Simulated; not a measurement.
# Ce4Pt4Si8, PBE: a self-consistent calculation at fixed positions

Program: an electronic-structure code (development build), plane waves with its own PAW datasets. The cell is a slab in vacuum. It was generated, and needn't be a real material.

## Input

Lengths are in Å, energies in eV and positions fractional. Keys for the starting density, mixing and convergence are left out.

```yaml
crystal:
  lattice:
    - [4.515034, 0.0, 0.0]
    - [-0.004112, -4.307729, 0.0]
    - [0.0, 0.0, 27.357093]
  atoms:
    - { symbol: Ce, position: [0.344452, 0.774393, 0.154705] }
    - { symbol: Ce, position: [0.882034, 0.767856, 0.456568] }
    - { symbol: Ce, position: [0.370685, 0.263249, 0.283346] }
    - { symbol: Ce, position: [0.873724, 0.287706, 0.588983] }
    - { symbol: Pt, position: [0.341799, 0.752444, 0.023967] }
    - { symbol: Pt, position: [0.87074, 0.766896, 0.328257] }
    - { symbol: Pt, position: [0.861685, 0.257862, 0.104838] }
    - { symbol: Pt, position: [0.376956, 0.280245, 0.406213] }
    - { symbol: Si, position: [0.862952, 0.773653, 0.066648] }
    - { symbol: Si, position: [0.382356, 0.769454, 0.371536] }
    - { symbol: Si, position: [0.356303, 0.230483, 0.061897] }
    - { symbol: Si, position: [0.871403, 0.284562, 0.368496] }
    - { symbol: Si, position: [0.847823, 0.768632, 0.240324] }
    - { symbol: Si, position: [0.388145, 0.804383, 0.550507] }
    - { symbol: Si, position: [0.865188, 0.261997, 0.194881] }
    - { symbol: Si, position: [0.38382, 0.292292, 0.496819] }
kpoints:
  mp_grid: { grid: [4, 4, 1], shift: [0.0, 0.5, 0.0] }
magnetization:
  spin_polarized: false
scf:
  occupations: { method: fermi_dirac }
  lower_state_search: "off"
hamiltonian:
  pseudopotentials: { kind: paw }
  xc: pbe
basis:
  ecutwfc: 420
```

## Result

- Free energy: -81491.4160 eV per cell, -5093.2135 eV per atom (its zero depends on the PAW datasets)
- Energy extrapolated to zero smearing: -81490.8687 eV per cell
- Valence electrons: 152
- k-points at the start of the run: 8
- Spin: not polarised

Electrons near each atom are the smooth valence density's integral over a sphere (radii in Å: Ce 1.40, Pt 1.40, Si 1.40). The spheres may overlap, only waves up to 11 Å⁻¹ are summed, and the values aren't ionic charges.

| Atom | Electrons |
|---|---|
| Ce 1 | 9.25 |
| Ce 2 | 9.26 |
| Ce 3 | 9.27 |
| Ce 4 | 9.25 |
| Pt 5 | 17.06 |
| Pt 6 | 17.27 |
| Pt 7 | 17.24 |
| Pt 8 | 17.34 |
| Si 9 | 3.55 |
| Si 10 | 3.75 |
| Si 11 | 3.56 |
| Si 12 | 3.71 |
| Si 13 | 3.42 |
| Si 14 | 3.11 |
| Si 15 | 3.37 |
| Si 16 | 3.25 |

Long-wave Fourier components of the smooth valence density, as the integral over the cell of the density times exp(-iG·r), in electrons:

| h k l | d, Å | Re | Im |
|---|---|---|---|
| 0 0 1 | 27.357 | -12.9 | -73.0 |
| 0 0 2 | 13.678 | 23.3 | -4.43 |
| 0 0 3 | 9.119 | 17.0 | -32.0 |
| 0 0 4 | 6.839 | -19.3 | -26.3 |
| 0 0 5 | 5.471 | 3.30 | -0.44 |
| 0 0 6 | 4.559 | -5.91 | 3.69 |
| 1 0 0 | 4.515 | 1.76 | -1.37 |
| 1 0 1 | 4.455 | -2.79 | -8.94 |
| 1 0 -1 | 4.455 | -4.03 | -7.00 |
| 0 1 0 | 4.308 | -1.31 | 0.31 |
| 1 0 2 | 4.287 | -0.26 | -18.0 |
| 1 0 -2 | 4.287 | -12.9 | -2.08 |
| 0 1 1 | 4.255 | 5.05 | 10.5 |
| 0 1 -1 | 4.255 | 1.03 | 12.1 |

This state isn't known to be the ground state. Spin polarisation was switched off, and a magnetic state may lie much lower.
